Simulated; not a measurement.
# Sr2CuO2Mg2, PBEsol: a self-consistent calculation at fixed positions

Program: an electronic-structure code (development build), plane waves with its own PAW datasets. The cell is a known structure type with other elements put in, at an estimated volume. It was generated, and needn't be a real material.

## Input

Lengths are in Å, energies in eV and positions fractional. Keys for the starting density, mixing and convergence are left out.

```yaml
crystal:
  lattice:
    - [0.0, 3.757747, 0.0]
    - [3.757747, 0.0, 0.0]
    - [1.878874, 1.878874, -7.382201]
  atoms:
    - { symbol: Sr, position: [0.3922, 0.3922, 0.2156] }
    - { symbol: Sr, position: [0.6078, 0.6078, 0.7844] }
    - { symbol: Cu, position: [0.0, 0.0, 0.0] }
    - { symbol: O, position: [0.5, 0.0, 0.0] }
    - { symbol: O, position: [0.0, 0.5, 0.0] }
    - { symbol: Mg, position: [0.1832, 0.1832, 0.6336] }
    - { symbol: Mg, position: [0.8168, 0.8168, 0.3664] }
kpoints:
  mp_grid: { grid: [5, 5, 3], shift: [0.5, 0.5, 0.0] }
magnetization:
  spin_polarized: false
scf:
  occupations: { method: fermi_dirac }
  lower_state_search: "off"
hamiltonian:
  pseudopotentials: { kind: paw }
  xc: pbesol
basis:
  ecutwfc: 420
```

## Result

- Free energy: -18517.7043 eV per cell, -2645.3863 eV per atom (its zero depends on the PAW datasets)
- Energy extrapolated to zero smearing: -18517.6652 eV per cell
- Valence electrons: 71
- k-points at the start of the run: 24
- Spin: not polarised

Electrons near each atom are the smooth valence density's integral over a sphere (radii in Å: Sr 1.40, Cu 1.40, O 0.95, Mg 1.40). The spheres may overlap, only waves up to 11 Å⁻¹ are summed, and the values aren't ionic charges.

| Atom | Electrons |
|---|---|
| Sr 1 | 8.40 |
| Sr 2 | 8.40 |
| Cu 3 | 19.86 |
| O 4 | 5.74 |
| O 5 | 5.74 |
| Mg 6 | 9.15 |
| Mg 7 | 9.15 |

Long-wave Fourier components of the smooth valence density, as its integral over the cell times exp(-iG·r), in electrons:

| h k l | d, Å | Re | Im |
|---|---|---|---|
| 0 0 1 | 7.382 | 20.8 | 0.00 |
| 0 0 2 | 3.691 | 13.6 | 0.00 |
| 0 1 0 | 3.642 | 13.0 | 0.00 |
| 0 1 1 | 3.642 | 13.0 | 0.00 |
| 1 0 0 | 3.642 | 13.0 | 0.00 |
| 1 0 1 | 3.642 | 13.0 | 0.00 |
| 0 1 2 | 2.987 | 5.04 | 0.00 |
| 1 0 2 | 2.987 | 5.04 | 0.00 |
| 1 0 -1 | 2.987 | 5.04 | 0.00 |
| 0 1 -1 | 2.987 | 5.04 | 0.00 |
| 1 1 1 | 2.657 | 26.6 | 0.00 |
| 1 -1 0 | 2.657 | 26.6 | 0.00 |
| 1 1 0 | 2.500 | -1.57 | 0.00 |
| 1 1 2 | 2.500 | -1.58 | 0.00 |

This state isn't known to be the ground state.
